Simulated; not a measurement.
# Nb4C2S2, PBE: a self-consistent calculation at fixed positions

Program: an electronic-structure code (development build), plane waves with its own PAW datasets. The cell is a known structure type with other elements put in, then strained and with its atoms displaced. It was generated, and needn't be a real material.

## Input

Lengths are in Å, energies in eV and positions fractional. Keys for the starting density, mixing and convergence are left out.

```yaml
crystal:
  lattice:
    - [1.603227, 2.814712, 0.009853]
    - [-1.613021, 2.820367, -0.010019]
    - [0.069336, -0.000336, 11.405539]
  atoms:
    - { symbol: Nb, position: [0.323644, 0.352605, 0.090975] }
    - { symbol: Nb, position: [0.710222, 0.649046, 0.597645] }
    - { symbol: Nb, position: [0.351872, 0.306232, 0.403177] }
    - { symbol: Nb, position: [0.652823, 0.681321, 0.90048] }
    - { symbol: C, position: [0.967951, 0.063125, 0.001009] }
    - { symbol: C, position: [0.068948, 0.993216, 0.500586] }
    - { symbol: S, position: [0.676103, 0.704686, 0.246525] }
    - { symbol: S, position: [0.372174, 0.309751, 0.752792] }
kpoints:
  mp_grid: { grid: [6, 6, 2], shift: [0.5, 0.0, 0.0] }
magnetization:
  spin_polarized: false
scf:
  occupations: { method: fermi_dirac, width: 0.0157 }
  lower_state_search: "off"
hamiltonian:
  pseudopotentials: { kind: paw }
  xc: pbe
basis:
  ecutwfc: 420
```

## Result

- Free energy: -20520.8002 eV per cell, -2565.1000 eV per atom (its zero depends on the PAW datasets)
- Energy extrapolated to zero smearing: -20520.7989 eV per cell
- Valence electrons: 72
- k-points at the start of the run: 36
- Spin: not polarised

Electrons near each atom are the smooth valence density's integral over a sphere (radii in Å: Nb 1.40, C 1.06, S 1.32). The spheres may overlap, only waves up to 11 Å⁻¹ are summed, and the values aren't ionic charges.

| Atom | Electrons |
|---|---|
| Nb 1 | 11.89 |
| Nb 2 | 11.80 |
| Nb 3 | 11.82 |
| Nb 4 | 11.85 |
| C 5 | 4.19 |
| C 6 | 4.17 |
| S 7 | 5.70 |
| S 8 | 5.75 |

Long-wave Fourier components of the smooth valence density, as its integral over the cell times exp(-iG·r), in electrons:

| h k l | d, Å | Re | Im |
|---|---|---|---|
| 0 0 1 | 11.405 | 0.39 | 0.59 |
| 0 0 2 | 5.702 | 12.6 | 0.28 |
| 0 0 3 | 3.802 | 0.20 | -0.34 |
| 0 0 4 | 2.851 | -9.64 | -0.97 |
| 1 1 0 | 2.817 | -11.9 | -0.17 |
| 0 1 0 | 2.797 | -9.42 | -0.86 |
| 1 0 0 | 2.789 | -10.0 | 0.48 |
| 1 1 -1 | 2.735 | -6.92 | 0.34 |
| 1 1 1 | 2.735 | 9.33 | 0.47 |
| 0 1 -1 | 2.724 | 7.07 | 0.73 |
| 1 0 1 | 2.716 | -9.20 | 0.09 |
| 0 1 1 | 2.710 | -8.37 | -0.45 |
| 1 0 -1 | 2.703 | 7.57 | -0.06 |
| 1 1 -2 | 2.526 | 1.11 | -0.90 |

This state isn't known to be the ground state.
